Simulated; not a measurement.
# Mn2Cl4Zn2I4, r2SCAN: a self-consistent calculation at fixed positions

Program: an electronic-structure code (development build), plane waves with its own PAW datasets. The cell is a stack of two films. It was generated, and needn't be a real material.

## Input

Lengths are in Å, energies in eV and positions fractional. Keys for the starting density, mixing and convergence are left out.

```yaml
crystal:
  lattice:
    - [3.883347, -0.021366, 0.048188]
    - [-1.960178, 3.443063, 0.033715]
    - [0.314567, 0.435747, 25.487864]
  atoms:
    - { symbol: Mn, position: [0.28196, 0.874646, 0.155213] }
    - { symbol: Mn, position: [0.99048, 0.311506, 0.365399] }
    - { symbol: Cl, position: [0.555146, 0.539971, 0.121377] }
    - { symbol: Cl, position: [0.299181, 0.978707, 0.331073] }
    - { symbol: Cl, position: [0.275696, 0.95502, 0.031795] }
    - { symbol: Cl, position: [0.97414, 0.249492, 0.222623] }
    - { symbol: Zn, position: [0.767198, 0.734251, 0.550292] }
    - { symbol: Zn, position: [0.597216, 0.598986, 0.845975] }
    - { symbol: I, position: [0.044091, 0.376081, 0.633292] }
    - { symbol: I, position: [0.960381, 0.287823, 0.918552] }
    - { symbol: I, position: [0.337073, 0.062214, 0.473022] }
    - { symbol: I, position: [0.339974, 0.024075, 0.775745] }
kpoints:
  mp_grid: { grid: [5, 5, 1], shift: [0.5, 0.0, 0.0] }
magnetization:
  spin_polarized: false
scf:
  occupations: { method: fermi_dirac, width: 0.0581 }
  lower_state_search: "off"
hamiltonian:
  pseudopotentials: { kind: paw }
  xc: r2scan
basis:
  ecutwfc: 500
```

## Result

- Free energy: -48905.2570 eV per cell, -4075.4381 eV per atom (its zero depends on the PAW datasets)
- Energy extrapolated to zero smearing: -48905.1939 eV per cell
- Valence electrons: 150
- k-points at the start of the run: 13
- Spin: not polarised

Electrons near each atom are the smooth valence density's integral over a sphere (radii in Å: Mn 1.40, Cl 1.28, Zn 1.40, I 1.40). The spheres may overlap, only waves up to 11 Å⁻¹ are summed, and the values aren't ionic charges.

| Atom | Electrons |
|---|---|
| Mn 1 | 13.96 |
| Mn 2 | 14.03 |
| Cl 3 | 6.24 |
| Cl 4 | 6.25 |
| Cl 5 | 6.01 |
| Cl 6 | 6.13 |
| Zn 7 | 10.78 |
| Zn 8 | 10.90 |
| I 9 | 15.04 |
| I 10 | 15.04 |
| I 11 | 15.10 |
| I 12 | 15.11 |

Long-wave Fourier components of the smooth valence density, as its integral over the cell times exp(-iG·r), in electrons:

| h k l | d, Å | Re | Im |
|---|---|---|---|
| 0 0 1 | 25.471 | -6.90 | 5.56 |
| 0 0 2 | 12.736 | 1.51 | 7.38 |
| 0 0 3 | 8.490 | -23.0 | 1.62 |
| 0 0 4 | 6.368 | -25.2 | -1.33 |
| 0 0 5 | 5.094 | 5.65 | 18.3 |
| 0 0 6 | 4.245 | 15.0 | 10.9 |
| 0 0 7 | 3.639 | -26.3 | -19.4 |
| 0 1 0 | 3.431 | 10.3 | -14.6 |
| 0 1 1 | 3.416 | -1.38 | -2.76 |
| 1 -1 0 | 3.396 | -13.4 | -3.08 |
| 0 1 -1 | 3.385 | -3.66 | 15.4 |
| 1 -1 1 | 3.368 | -4.10 | 11.8 |
| 1 -1 -1 | 3.364 | -2.13 | -8.48 |
| 1 0 0 | 3.362 | 10.6 | -21.1 |

This state isn't known to be the ground state.
